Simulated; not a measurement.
# Tb2O4Rb2, PBEsol +U: a self-consistent calculation at fixed positions

Program: an electronic-structure code (development build), plane waves with its own PAW datasets. The cell is a known structure type with other elements put in, at an estimated volume. It was generated, and needn't be a real material.

## Input

Lengths are in Å, energies in eV and positions fractional. Keys for the starting density, mixing and convergence are left out.

```yaml
crystal:
  lattice:
    - [1.77275, 3.070496, 0.0]
    - [5.318252, -3.070496, 0.0]
    - [-1.772751, 1.023499, 6.522074]
  atoms:
    - { symbol: Tb, position: [0.0, 0.5, 0.5], spin: -6.0 }
    - { symbol: Tb, position: [0.5, 0.0, 0.5], spin: 6.0 }
    - { symbol: O, position: [0.0, 0.22, 0.66] }
    - { symbol: O, position: [0.5, 0.72, 0.66] }
    - { symbol: O, position: [0.0, 0.78, 0.34] }
    - { symbol: O, position: [0.5, 0.28, 0.34] }
    - { symbol: Rb, position: [0.0, 0.0, 0.0] }
    - { symbol: Rb, position: [0.5, 0.5, 0.0] }
kpoints:
  mp_grid: { grid: [5, 3, 3], shift: [0.5, 0.0, 0.0] }
magnetization:
  spin_polarized: true
scf:
  occupations: { method: gaussian, width: 0.0239 }
hamiltonian:
  pseudopotentials: { kind: paw }
  xc: pbesol
  hubbard:
    projectors: all-electron-ortho-atomic
    sites:
      - { species: Tb, l: f, u_eff: 3.66 }
      - { species: O, l: p, u_eff: 0.0 }
    v: [{ species: [Tb, O], l: [f, p], v: 1.4, r_cut: 2.757 }]
basis:
  ecutwfc: 420
```

## Result

- Free energy: -28362.5338 eV per cell, -3545.3167 eV per atom (its zero depends on the PAW datasets)
- Energy extrapolated to zero smearing: -28362.5338 eV per cell
- Valence electrons: 80
- k-points at the start of the run: 15
- Spin: collinear
- Total spin moment of the cell: about 0.0 μB

Electrons near each atom are the smooth valence density's integral over a sphere (radii in Å: Tb 1.40, O 0.95, Rb 1.40). The spheres may overlap, only waves up to 11 Å⁻¹ are summed, and the values aren't ionic charges. The spin moments are the program's own, from other spheres that don't overlap.

| Atom | Electrons | Spin moment, μB |
|---|---|---|
| Tb 1 | 16.95 | -5.83 |
| Tb 2 | 16.95 | 5.83 |
| O 3 | 5.65 | 0.01 |
| O 4 | 5.65 | -0.01 |
| O 5 | 5.65 | 0.01 |
| O 6 | 5.65 | -0.01 |
| Rb 7 | 7.49 | 0.00 |
| Rb 8 | 7.49 | 0.00 |

Long-wave Fourier components of the smooth valence density, as its integral over the cell times exp(-iG·r), in electrons:

| h k l | d, Å | Re | Im |
|---|---|---|---|
| 0 0 1 | 6.522 | -31.1 | 0.00 |
| 0 0 2 | 3.261 | 25.4 | 0.00 |
| 1 1 0 | 3.033 | -11.3 | 0.00 |
| 1 -1 0 | 3.033 | -11.3 | 0.00 |
| 0 2 -1 | 3.033 | -11.3 | 0.00 |
| 1 1 -1 | 2.930 | 14.0 | 0.00 |
| 1 -1 1 | 2.930 | 14.0 | 0.00 |
| 0 2 0 | 2.930 | 14.0 | 0.00 |
| 1 1 1 | 2.601 | 39.3 | 0.00 |
| 1 -1 -1 | 2.601 | 39.3 | 0.00 |
| 0 2 -2 | 2.601 | 39.3 | 0.00 |
| 1 1 -2 | 2.416 | -1.05 | 0.00 |
| 1 -1 2 | 2.416 | -1.05 | 0.00 |
| 0 2 1 | 2.416 | -1.05 | 0.00 |

This state isn't known to be the ground state. An open f shell has many self-consistent states, and a run often ends in a higher one.
